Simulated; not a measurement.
# O2RbLa, PBE: a self-consistent calculation at fixed positions

Program: an electronic-structure code (development build), plane waves with its own PAW datasets. The cell is a known structure type with other elements put in, then strained and with its atoms displaced. It was generated, and needn't be a real material.

## Input

Lengths are in Å, energies in eV and positions fractional. Keys for the starting density, mixing and convergence are left out.

```yaml
crystal:
  lattice:
    - [1.788501, 3.12566, 0.003328]
    - [-1.7904, 3.126756, -0.052085]
    - [0.101079, -2.135163, 6.650088]
  atoms:
    - { symbol: O, position: [0.229688, 0.223244, 0.663376] }
    - { symbol: O, position: [0.769848, 0.790835, 0.33516] }
    - { symbol: Rb, position: [0.993564, 0.996225, 0.993637] }
    - { symbol: La, position: [0.501231, 0.505988, 0.491162] }
kpoints:
  mp_grid: { grid: [6, 6, 3], shift: [0.0, 0.0, 0.5] }
magnetization:
  spin_polarized: false
scf:
  occupations: { method: fermi_dirac }
  lower_state_search: "off"
hamiltonian:
  pseudopotentials: { kind: paw }
  xc: pbe
basis:
  ecutwfc: 420
```

## Result

- Free energy: -10657.1867 eV per cell, -2664.2967 eV per atom (its zero depends on the PAW datasets)
- Energy extrapolated to zero smearing: -10657.1867 eV per cell
- Valence electrons: 32
- k-points at the start of the run: 56
- Spin: not polarised

Electrons near each atom are the smooth valence density's integral over a sphere (radii in Å: O 0.95, Rb 1.40, La 1.40). The spheres may overlap, only waves up to 11 Å⁻¹ are summed, and the values aren't ionic charges.

| Atom | Electrons |
|---|---|
| O 1 | 5.68 |
| O 2 | 5.71 |
| Rb 3 | 7.49 |
| La 4 | 8.52 |

Long-wave Fourier components of the smooth valence density, as the integral over the cell of the density times exp(-iG·r), in electrons:

| h k l | d, Å | Re | Im |
|---|---|---|---|
| 0 0 1 | 6.631 | -7.34 | -0.20 |
| 0 0 2 | 3.315 | 4.73 | 0.86 |
| 1 1 -1 | 3.095 | 1.94 | 0.45 |
| 1 0 0 | 3.076 | 1.23 | 0.21 |
| 0 1 0 | 3.052 | 2.02 | 0.17 |
| 0 1 -1 | 2.994 | -0.46 | -0.02 |
| 1 1 0 | 2.969 | -0.47 | 0.45 |
| 1 0 -1 | 2.948 | -0.27 | -0.22 |
| 1 1 -2 | 2.665 | 13.1 | -0.90 |
| 1 0 1 | 2.656 | 13.5 | 0.48 |
| 0 1 1 | 2.595 | 12.6 | 0.03 |
| 0 1 -2 | 2.490 | 6.25 | -0.06 |
| 1 1 1 | 2.440 | 6.16 | 0.05 |
| 1 0 -2 | 2.426 | 6.52 | 0.16 |

This state isn't known to be the ground state.
